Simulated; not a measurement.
# Ga4Ca, a composed functional: a self-consistent calculation at fixed positions

Program: an electronic-structure code (development build), plane waves with its own PAW datasets. The cell is a known structure type with other elements put in, then strained and with its atoms displaced. It was generated, and needn't be a real material.

## Input

Lengths are in Å, energies in eV and positions fractional. Keys for the starting density, mixing and convergence are left out.

```yaml
crystal:
  lattice:
    - [-0.101908, 4.343464, 0.065532]
    - [4.290133, -0.101908, 0.04096]
    - [2.039845, 2.033955, -5.637572]
  atoms:
    - { symbol: Ga, position: [0.412284, 0.442209, 0.197714] }
    - { symbol: Ga, position: [0.726322, 0.640294, 0.738238] }
    - { symbol: Ca, position: [0.921355, 0.02239, 0.018334] }
    - { symbol: Ga, position: [0.753488, 0.259283, 0.490259] }
    - { symbol: Ga, position: [0.298882, 0.651177, 0.466819] }
kpoints:
  mp_grid: { grid: [3, 3, 2], shift: [0, 0, 0] }
magnetization:
  spin_polarized: false
scf:
  occupations: { method: fermi_dirac }
hamiltonian:
  pseudopotentials: { kind: paw }
  xc:
    exchange: pbe
    correlation: pbe
    exx: { coeff: 0.48, omega: 0.172 }
basis:
  ecutwfc: 420
```

## Result

The hybrid ran on the mesh above. Its free energy and density were then corrected to a 5×5×3 mesh, by adding the change that a PBE run showed between the two meshes.

- Free energy: -16954.6300 eV per cell, -3390.9260 eV per atom (its zero depends on the PAW datasets)
- Valence electrons: 62
- k-points at the start of the run: 10
- Spin: not polarised

Electrons near each atom are the smooth valence density's integral over a sphere (radii in Å: Ga 1.40, Ca 1.40). The spheres may overlap, only waves up to 11 Å⁻¹ are summed, and the values aren't ionic charges.

| Atom | Electrons |
|---|---|
| Ga 1 | 12.33 |
| Ga 2 | 12.13 |
| Ca 3 | 8.34 |
| Ga 4 | 12.04 |
| Ga 5 | 12.30 |

Long-wave Fourier components of the smooth valence density, as its integral over the cell times exp(-iG·r), in electrons:

| h k l | d, Å | Re | Im |
|---|---|---|---|
| 0 0 1 | 5.688 | -11.9 | -3.46 |
| 1 0 0 | 4.096 | -7.39 | 8.69 |
| 0 1 0 | 4.038 | -16.3 | 1.47 |
| 1 0 1 | 4.012 | -10.5 | 6.88 |
| 0 1 1 | 3.984 | 0.01 | 2.47 |
| 1 -1 0 | 3.124 | 6.78 | 7.50 |
| 1 1 1 | 2.979 | 4.07 | -11.5 |
| 1 0 -1 | 2.900 | 18.9 | -6.08 |
| 0 1 -1 | 2.869 | 17.4 | -3.20 |
| 0 0 2 | 2.844 | 6.12 | -3.29 |
| 1 0 2 | 2.812 | 10.8 | 1.22 |
| 0 1 2 | 2.812 | 9.03 | -4.69 |
| 1 -1 -1 | 2.747 | 12.2 | -3.03 |
| 1 -1 1 | 2.730 | 27.6 | -2.10 |

This state isn't known to be the ground state.
